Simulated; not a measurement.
# K2S7Ce2Si2Au, PBE: a self-consistent calculation at fixed positions

Program: an electronic-structure code (development build), plane waves with its own PAW datasets. The cell is a crystal's, with a point defect. It was generated, and needn't be a real material.

## Input

Lengths are in Å, energies in eV and positions fractional. Keys for the starting density, mixing and convergence are left out.

```yaml
crystal:
  lattice:
    - [6.298694, -0.030371, 0.028347]
    - [-0.0307, 6.430477, -0.023515]
    - [-2.48917, -0.017347, 8.01725]
  atoms:
    - { symbol: K, position: [0.716983, 0.219275, 0.903715] }
    - { symbol: K, position: [0.243293, 0.77054, 0.042214] }
    - { symbol: S, position: [0.979004, 0.949773, 0.257049] }
    - { symbol: S, position: [0.984408, 0.449278, 0.730788] }
    - { symbol: S, position: [0.034692, 0.027874, 0.749595] }
    - { symbol: S, position: [0.998275, 0.485091, 0.236369] }
    - { symbol: Ce, position: [0.772437, 0.242676, 0.452171] }
    - { symbol: Ce, position: [0.240578, 0.793124, 0.576012] }
    - { symbol: Si, position: [0.217751, 0.222796, 0.322404] }
    - { symbol: Si, position: [0.777083, 0.738394, 0.690233] }
    - { symbol: Au, position: [0.418985, 0.264538, 0.179841] }
    - { symbol: S, position: [0.548361, 0.754568, 0.836778] }
    - { symbol: S, position: [0.406601, 0.286759, 0.577009] }
    - { symbol: S, position: [0.557288, 0.727941, 0.424584] }
kpoints:
  mp_grid: { grid: [3, 3, 3], shift: [0.0, 0.5, 0.0] }
magnetization:
  spin_polarized: false
scf:
  occupations: { method: fermi_dirac }
  lower_state_search: "off"
hamiltonian:
  pseudopotentials: { kind: paw }
  xc: pbe
basis:
  ecutwfc: 420
```

## Result

- Free energy: -36974.4651 eV per cell, -2641.0332 eV per atom (its zero depends on the PAW datasets)
- Energy extrapolated to zero smearing: -36974.1526 eV per cell
- Valence electrons: 111
- k-points at the start of the run: 14
- Spin: not polarised

Electrons near each atom are the smooth valence density's integral over a sphere (radii in Å: K 1.40, S 1.32, Ce 1.40, Si 1.40, Au 1.40). The spheres may overlap, only waves up to 11 Å⁻¹ are summed, and the values aren't ionic charges.

| Atom | Electrons |
|---|---|
| K 1 | 7.90 |
| K 2 | 7.89 |
| S 3 | 5.35 |
| S 4 | 5.42 |
| S 5 | 5.40 |
| S 6 | 5.36 |
| Ce 7 | 9.40 |
| Ce 8 | 9.45 |
| Si 9 | 4.68 |
| Si 10 | 3.64 |
| Au 11 | 18.19 |
| S 12 | 5.53 |
| S 13 | 5.43 |
| S 14 | 5.36 |

Long-wave Fourier components of the smooth valence density, as its integral over the cell times exp(-iG·r), in electrons:

| h k l | d, Å | Re | Im |
|---|---|---|---|
| 0 0 1 | 8.028 | -6.76 | -7.16 |
| 0 1 0 | 6.430 | 2.36 | -13.4 |
| 1 0 0 | 6.024 | -6.77 | -7.75 |
| 1 0 -1 | 5.681 | 5.17 | -11.3 |
| 0 1 -1 | 5.037 | 16.1 | -4.86 |
| 0 1 1 | 5.001 | -15.2 | 0.12 |
| 1 -1 0 | 4.421 | -8.59 | -9.98 |
| 1 1 0 | 4.371 | 12.9 | 6.87 |
| 1 -1 -1 | 4.269 | 10.2 | 4.93 |
| 1 0 1 | 4.258 | -12.2 | 4.34 |
| 1 1 -1 | 4.246 | -16.1 | 0.57 |
| 0 0 2 | 4.014 | -7.32 | -7.70 |
| 1 0 -2 | 3.909 | 15.5 | -2.09 |
| 1 -1 1 | 3.570 | -10.9 | -12.0 |

This state isn't known to be the ground state.
